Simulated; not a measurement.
# Be8Fe4, a composed functional: a self-consistent calculation at fixed positions

Program: an electronic-structure code (development build), plane waves with its own PAW datasets. The cell is a crystal's, with a point defect. It was generated, and needn't be a real material.

## Input

Lengths are in Å, energies in eV and positions fractional. Keys for the starting density, mixing and convergence are left out.

```yaml
crystal:
  lattice:
    - [4.17021, -0.024133, -0.009277]
    - [-2.106005, 3.684125, 0.012758]
    - [-0.015094, 0.015254, 6.566774]
  atoms:
    - { symbol: Be, position: [0.788495, 0.652992, 0.244455] }
    - { symbol: Be, position: [0.136387, 0.838403, 0.73616] }
    - { symbol: Be, position: [0.307666, 0.169795, 0.281455] }
    - { symbol: Be, position: [0.176411, 0.299756, 0.729608] }
    - { symbol: Be, position: [0.823569, 0.106518, 0.235548] }
    - { symbol: Be, position: [0.717232, 0.901529, 0.733654] }
    - { symbol: Fe, position: [0.967049, 0.028722, 0.969581] }
    - { symbol: Be, position: [0.997866, 0.939885, 0.544966] }
    - { symbol: Fe, position: [0.32136, 0.66841, 0.076896] }
    - { symbol: Fe, position: [0.754013, 0.401522, 0.560784] }
    - { symbol: Fe, position: [0.317373, 0.647254, 0.397443] }
    - { symbol: Be, position: [0.628508, 0.382187, 0.947015] }
kpoints:
  mp_grid: { grid: [5, 5, 3], shift: [0.5, 0.0, 0.0] }
magnetization:
  spin_polarized: false
scf:
  occupations: { method: cold, width: 0.1398 }
  lower_state_search: "off"
hamiltonian:
  pseudopotentials: { kind: paw }
  xc: { exchange: { rpw86: 0.13, b88: 0.87 }, correlation: pbe }
basis:
  ecutwfc: 420
```

## Result

- Free energy: -18701.5809 eV per cell, -1558.4651 eV per atom (its zero depends on the PAW datasets)
- Energy extrapolated to zero smearing: -18701.5770 eV per cell
- Valence electrons: 80
- k-points at the start of the run: 38
- Spin: not polarised

Electrons near each atom are the smooth valence density's integral over a sphere (radii in Å: Be 1.31, Fe 1.40). The spheres may overlap, only waves up to 11 Å⁻¹ are summed, and the values aren't ionic charges.

| Atom | Electrons |
|---|---|
| Be 1 | 2.85 |
| Be 2 | 3.22 |
| Be 3 | 2.66 |
| Be 4 | 3.24 |
| Be 5 | 3.00 |
| Be 6 | 3.55 |
| Fe 7 | 16.81 |
| Be 8 | 3.37 |
| Fe 9 | 16.30 |
| Fe 10 | 16.25 |
| Fe 11 | 16.40 |
| Be 12 | 2.13 |

Long-wave Fourier components of the smooth valence density, as its integral over the cell times exp(-iG·r), in electrons:

| h k l | d, Å | Re | Im |
|---|---|---|---|
| 0 0 1 | 6.567 | 1.40 | -6.42 |
| 0 1 0 | 3.672 | -9.67 | 11.1 |
| 1 -1 0 | 3.644 | -6.20 | 15.0 |
| 1 0 0 | 3.608 | 3.73 | -6.66 |
| 0 0 2 | 3.283 | 26.6 | -2.63 |
| 0 1 1 | 3.211 | 32.6 | 11.3 |
| 0 1 -1 | 3.199 | 7.07 | -0.80 |
| 1 -1 -1 | 3.195 | 2.21 | 7.20 |
| 1 -1 1 | 3.178 | 28.1 | 19.4 |
| 1 0 -1 | 3.165 | 24.5 | -16.9 |
| 1 0 1 | 3.160 | -6.03 | -0.41 |
| 0 1 2 | 2.453 | -5.28 | 8.51 |
| 1 -1 -2 | 2.447 | 7.52 | -3.14 |
| 0 1 -2 | 2.442 | 1.65 | -5.84 |

This state isn't known to be the ground state.
